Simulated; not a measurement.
# HfGa3, r2SCAN: a self-consistent calculation at fixed positions

Program: an electronic-structure code (development build), plane waves with its own PAW datasets. The cell is strained, with displaced atoms. It was generated, and needn't be a real material.

## Input

Lengths are in Å, energies in eV and positions fractional. Keys for the starting density, mixing and convergence are left out.

```yaml
crystal:
  lattice:
    - [-0.000381, 3.906346, -0.002735]
    - [3.902178, -0.000381, 0.000812]
    - [1.949954, 1.956165, -4.540337]
  atoms:
    - { symbol: Hf, position: [0.936366, 0.044766, 0.071257] }
    - { symbol: Ga, position: [0.499633, 0.4991, 0.019942] }
    - { symbol: Ga, position: [0.790228, 0.225908, 0.507349] }
    - { symbol: Ga, position: [0.276285, 0.769251, 0.479385] }
kpoints:
  mp_grid: { grid: [5, 5, 4], shift: [0.0, 0.0, 0.0] }
magnetization:
  spin_polarized: false
scf:
  occupations: { method: fermi_dirac }
  lower_state_search: "off"
hamiltonian:
  pseudopotentials: { kind: paw }
  xc: r2scan
basis:
  ecutwfc: 500
```

## Result

- Free energy: -27104.2570 eV per cell, -6776.0643 eV per atom (its zero depends on the PAW datasets)
- Energy extrapolated to zero smearing: -27104.2320 eV per cell
- Valence electrons: 65
- k-points at the start of the run: 51
- Spin: not polarised

Electrons near each atom are the smooth valence density's integral over a sphere (radii in Å: Hf 1.40, Ga 1.40). The spheres may overlap, only waves up to 11 Å⁻¹ are summed, and the values aren't ionic charges.

| Atom | Electrons |
|---|---|
| Hf 1 | 24.20 |
| Ga 2 | 12.30 |
| Ga 3 | 12.24 |
| Ga 4 | 12.24 |

Long-wave Fourier components of the smooth valence density, as its integral over the cell times exp(-iG·r), in electrons:

| h k l | d, Å | Re | Im |
|---|---|---|---|
| 0 0 1 | 4.539 | 8.43 | -11.6 |
| 1 0 1 | 3.590 | 6.88 | 0.74 |
| 1 0 0 | 3.587 | 8.70 | 7.40 |
| 0 1 0 | 3.586 | 11.3 | -5.41 |
| 0 1 1 | 3.584 | 3.53 | -11.8 |
| 1 -1 0 | 2.761 | 4.71 | 14.1 |
| 1 1 1 | 2.760 | 6.96 | -3.69 |
| 1 0 2 | 2.394 | 8.51 | -5.42 |
| 0 1 -1 | 2.392 | 2.96 | 1.50 |
| 0 1 2 | 2.391 | -2.77 | -11.5 |
| 1 0 -1 | 2.391 | 2.40 | 9.70 |
| 1 -1 1 | 2.360 | 36.5 | -0.47 |
| 1 1 2 | 2.359 | 33.3 | -13.6 |
| 1 1 0 | 2.358 | 37.3 | -1.22 |

This state isn't known to be the ground state.
